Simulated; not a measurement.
# Li2Mn4O8, PBE: a self-consistent calculation at fixed positions

Program: an electronic-structure code (development build), plane waves with its own PAW datasets. The cell matches entry 1514050 of the Crystallography Open Database, at 1.049 times its volume per atom.

## Input

Lengths are in Å, energies in eV and positions fractional. Keys for the starting density, mixing and convergence are left out.

```yaml
crystal:
  lattice:
    - [0.0, 4.18446829, 4.18446829]
    - [4.18446829, 0.0, 4.18446829]
    - [4.18446829, 4.18446829, 0.0]
  atoms:
    - { symbol: Li, position: [0.0, 0.0, 0.0] }
    - { symbol: Li, position: [0.25, 0.25, 0.25] }
    - { symbol: Mn, position: [0.625, 0.625, 0.625] }
    - { symbol: Mn, position: [0.125, 0.625, 0.625] }
    - { symbol: Mn, position: [0.625, 0.625, 0.125] }
    - { symbol: Mn, position: [0.625, 0.125, 0.625] }
    - { symbol: O, position: [0.388, 0.388, 0.388] }
    - { symbol: O, position: [0.414, 0.862, 0.862] }
    - { symbol: O, position: [0.388, 0.388, 0.836] }
    - { symbol: O, position: [0.862, 0.414, 0.862] }
    - { symbol: O, position: [0.836, 0.388, 0.388] }
    - { symbol: O, position: [0.862, 0.862, 0.862] }
    - { symbol: O, position: [0.388, 0.836, 0.388] }
    - { symbol: O, position: [0.862, 0.862, 0.414] }
kpoints:
  mp_grid: { grid: [4, 4, 4], shift: [0.0, 0.0, 0.0] }
magnetization:
  spin_polarized: true
scf:
  occupations: { method: fermi_dirac }
hamiltonian:
  pseudopotentials: { kind: paw }
  xc: pbe
basis:
  ecutwfc: 420
```

## Result

- Free energy: -20550.1727 eV per cell, -1467.8695 eV per atom (its zero depends on the PAW datasets)
- Energy extrapolated to zero smearing: -20550.0751 eV per cell
- Valence electrons: 114
- k-points at the start of the run: 8
- Spin: collinear
- Total spin moment of the cell: about 10.2 μB

Electrons near each atom are the smooth valence density's integral over a sphere (radii in Å: Li 1.40, Mn 1.40, O 0.95). The spheres may overlap, only waves up to 11 Å⁻¹ are summed, and the values aren't ionic charges. The spin moments are the program's own, from other spheres that don't overlap.

| Atom | Electrons | Spin moment, μB |
|---|---|---|
| Li 1 | 3.32 | 0.01 |
| Li 2 | 3.32 | 0.01 |
| Mn 3 | 15.16 | 2.23 |
| Mn 4 | 15.16 | 2.23 |
| Mn 5 | 15.16 | 2.23 |
| Mn 6 | 15.16 | 2.23 |
| O 7 | 5.66 | 0.01 |
| O 8 | 5.66 | 0.01 |
| O 9 | 5.66 | 0.01 |
| O 10 | 5.66 | 0.01 |
| O 11 | 5.66 | 0.01 |
| O 12 | 5.66 | 0.01 |
| O 13 | 5.66 | 0.01 |
| O 14 | 5.66 | 0.01 |

Long-wave Fourier components of the smooth valence density, as its integral over the cell times exp(-iG·r), in electrons:

| h k l | d, Å | Re | Im |
|---|---|---|---|
| 0 0 1 | 4.832 | -19.2 | 19.2 |
| 0 1 0 | 4.832 | -19.2 | 19.2 |
| 1 0 0 | 4.832 | -19.2 | 19.2 |
| 1 1 1 | 4.832 | -19.2 | -19.2 |
| 0 1 -1 | 2.959 | 4.64 | 0.00 |
| 1 0 -1 | 2.959 | 4.64 | 0.00 |
| 1 1 2 | 2.959 | 4.64 | 0.00 |
| 1 2 1 | 2.959 | 4.64 | 0.00 |
| 1 -1 0 | 2.959 | 4.64 | 0.00 |
| 2 1 1 | 2.959 | 4.64 | 0.00 |
| 0 1 2 | 2.523 | 13.7 | 13.7 |
| 0 2 1 | 2.523 | 13.7 | 13.7 |
| 1 0 2 | 2.523 | 13.7 | 13.7 |
| 1 1 -1 | 2.523 | 13.7 | -13.7 |

This state isn't known to be the ground state.
